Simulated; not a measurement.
# Tm2Ru4Ge4, r2SCAN: a self-consistent calculation at fixed positions

Program: an electronic-structure code (development build), plane waves with its own PAW datasets. The cell is strained, with displaced atoms. It was generated, and needn't be a real material.

## Input

Lengths are in Å, energies in eV and positions fractional. Keys for the starting density, mixing and convergence are left out.

```yaml
crystal:
  lattice:
    - [-2.131802, 6.405315, 4.983288]
    - [4.269345, 0.002152, -0.000306]
    - [2.136105, 2.129408, -4.974112]
  atoms:
    - { symbol: Tm, position: [0.998939, 0.990806, 0.006765] }
    - { symbol: Tm, position: [0.51341, 0.004516, 0.488929] }
    - { symbol: Ru, position: [0.35821, 0.213811, 0.896985] }
    - { symbol: Ru, position: [0.867187, 0.245433, 0.343881] }
    - { symbol: Ru, position: [0.116556, 0.761875, 0.630865] }
    - { symbol: Ru, position: [0.625836, 0.716126, 0.141926] }
    - { symbol: Ge, position: [0.199685, 0.373756, 0.487334] }
    - { symbol: Ge, position: [0.694216, 0.417476, 0.921303] }
    - { symbol: Ge, position: [0.307629, 0.613355, 0.055164] }
    - { symbol: Ge, position: [0.781284, 0.634835, 0.563742] }
kpoints:
  mp_grid: { grid: [3, 5, 4], shift: [0.0, 0.0, 0.0] }
magnetization:
  spin_polarized: false
scf:
  occupations: { method: fermi_dirac }
  lower_state_search: standard
hamiltonian:
  pseudopotentials: { kind: paw }
  xc: r2scan
basis:
  ecutwfc: 500
```

## Result

- Free energy: -66622.7492 eV per cell, -6662.2749 eV per atom (its zero depends on the PAW datasets)
- Energy extrapolated to zero smearing: -66622.3647 eV per cell
- Valence electrons: 166
- k-points at the start of the run: 31
- Spin: not polarised

Electrons near each atom are the smooth valence density's integral over a sphere (radii in Å: Tm 1.40, Ru 1.40, Ge 1.40). The spheres may overlap, only waves up to 11 Å⁻¹ are summed, and the values aren't ionic charges.

| Atom | Electrons |
|---|---|
| Tm 1 | 20.76 |
| Tm 2 | 20.81 |
| Ru 3 | 15.40 |
| Ru 4 | 15.23 |
| Ru 5 | 15.28 |
| Ru 6 | 15.33 |
| Ge 7 | 13.47 |
| Ge 8 | 13.53 |
| Ge 9 | 13.49 |
| Ge 10 | 13.52 |

Long-wave Fourier components of the smooth valence density, as its integral over the cell times exp(-iG·r), in electrons:

| h k l | d, Å | Re | Im |
|---|---|---|---|
| 1 0 0 | 7.850 | -1.20 | 2.48 |
| 0 0 1 | 5.233 | 1.40 | -0.53 |
| 1 0 -1 | 4.976 | -12.4 | -6.05 |
| 2 0 0 | 3.925 | -2.73 | -5.17 |
| 1 -1 -1 | 3.924 | 3.96 | -6.59 |
| 0 1 0 | 3.923 | 4.23 | 2.68 |
| 1 0 1 | 3.919 | 13.6 | -0.64 |
| 0 1 1 | 3.751 | -3.32 | -1.69 |
| 1 -1 0 | 3.748 | 7.51 | -3.48 |
| 2 0 -1 | 3.611 | -4.43 | 15.2 |
| 1 1 0 | 3.312 | -0.73 | -3.21 |
| 2 -1 -1 | 3.310 | -1.39 | -1.11 |
| 1 1 1 | 3.020 | 31.1 | -8.30 |
| 2 -1 0 | 3.017 | 30.5 | 1.33 |

This state isn't known to be the ground state.
